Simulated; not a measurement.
# O6CLaBa2, LDA: a self-consistent calculation at fixed positions

Program: an electronic-structure code (development build), plane waves with its own PAW datasets. The cell is a known structure type with other elements put in, at an estimated volume. It was generated, and needn't be a real material.

## Input

Lengths are in Å, energies in eV and positions fractional. Keys for the starting density, mixing and convergence are left out.

```yaml
crystal:
  lattice:
    - [0.0, 4.168872, 4.168872]
    - [4.168872, 0.0, 4.168872]
    - [4.168872, 4.168872, 0.0]
  atoms:
    - { symbol: O, position: [0.75, 0.25, 0.25] }
    - { symbol: O, position: [0.25, 0.75, 0.25] }
    - { symbol: O, position: [0.25, 0.75, 0.75] }
    - { symbol: O, position: [0.75, 0.25, 0.75] }
    - { symbol: O, position: [0.25, 0.25, 0.75] }
    - { symbol: O, position: [0.75, 0.75, 0.25] }
    - { symbol: C, position: [0.0, 0.0, 0.0] }
    - { symbol: La, position: [0.5, 0.5, 0.5] }
    - { symbol: Ba, position: [0.25, 0.25, 0.25] }
    - { symbol: Ba, position: [0.75, 0.75, 0.75] }
kpoints:
  mp_grid: { grid: [4, 4, 4], shift: [0.0, 0.0, 0.0] }
magnetization:
  spin_polarized: false
scf:
  occupations: { method: fermi_dirac }
  lower_state_search: "off"
hamiltonian:
  pseudopotentials: { kind: paw }
  xc: lda
basis:
  ecutwfc: 420
```

## Result

- Free energy: -21207.5522 eV per cell, -2120.7552 eV per atom (its zero depends on the PAW datasets)
- Energy extrapolated to zero smearing: -21207.4958 eV per cell
- Valence electrons: 71
- k-points at the start of the run: 8
- Spin: not polarised

Electrons near each atom are the smooth valence density's integral over a sphere (radii in Å: O 0.95, C 1.06, La 1.40, Ba 1.40). The spheres may overlap, only waves up to 11 Å⁻¹ are summed, and the values aren't ionic charges.

| Atom | Electrons |
|---|---|
| O 1 | 5.54 |
| O 2 | 5.54 |
| O 3 | 5.54 |
| O 4 | 5.54 |
| O 5 | 5.54 |
| O 6 | 5.54 |
| C 7 | 2.89 |
| La 8 | 9.23 |
| Ba 9 | 7.34 |
| Ba 10 | 7.34 |

Long-wave Fourier components of the smooth valence density, as its integral over the cell times exp(-iG·r), in electrons:

| h k l | d, Å | Re | Im |
|---|---|---|---|
| 0 0 1 | 4.814 | -4.21 | 0.00 |
| 0 1 0 | 4.814 | -4.21 | 0.00 |
| 1 0 0 | 4.814 | -4.21 | 0.00 |
| 1 1 1 | 4.814 | -4.21 | 0.00 |
| 0 1 1 | 4.169 | 8.51 | 0.00 |
| 1 0 1 | 4.169 | 8.51 | 0.00 |
| 1 1 0 | 4.169 | 8.51 | 0.00 |
| 0 1 -1 | 2.948 | 3.68 | 0.00 |
| 1 0 -1 | 2.948 | 3.68 | 0.00 |
| 1 1 2 | 2.948 | 3.68 | 0.00 |
| 1 2 1 | 2.948 | 3.68 | 0.00 |
| 1 -1 0 | 2.948 | 3.68 | 0.00 |
| 2 1 1 | 2.948 | 3.68 | 0.00 |
| 0 1 2 | 2.514 | -1.32 | 0.00 |

This state isn't known to be the ground state.
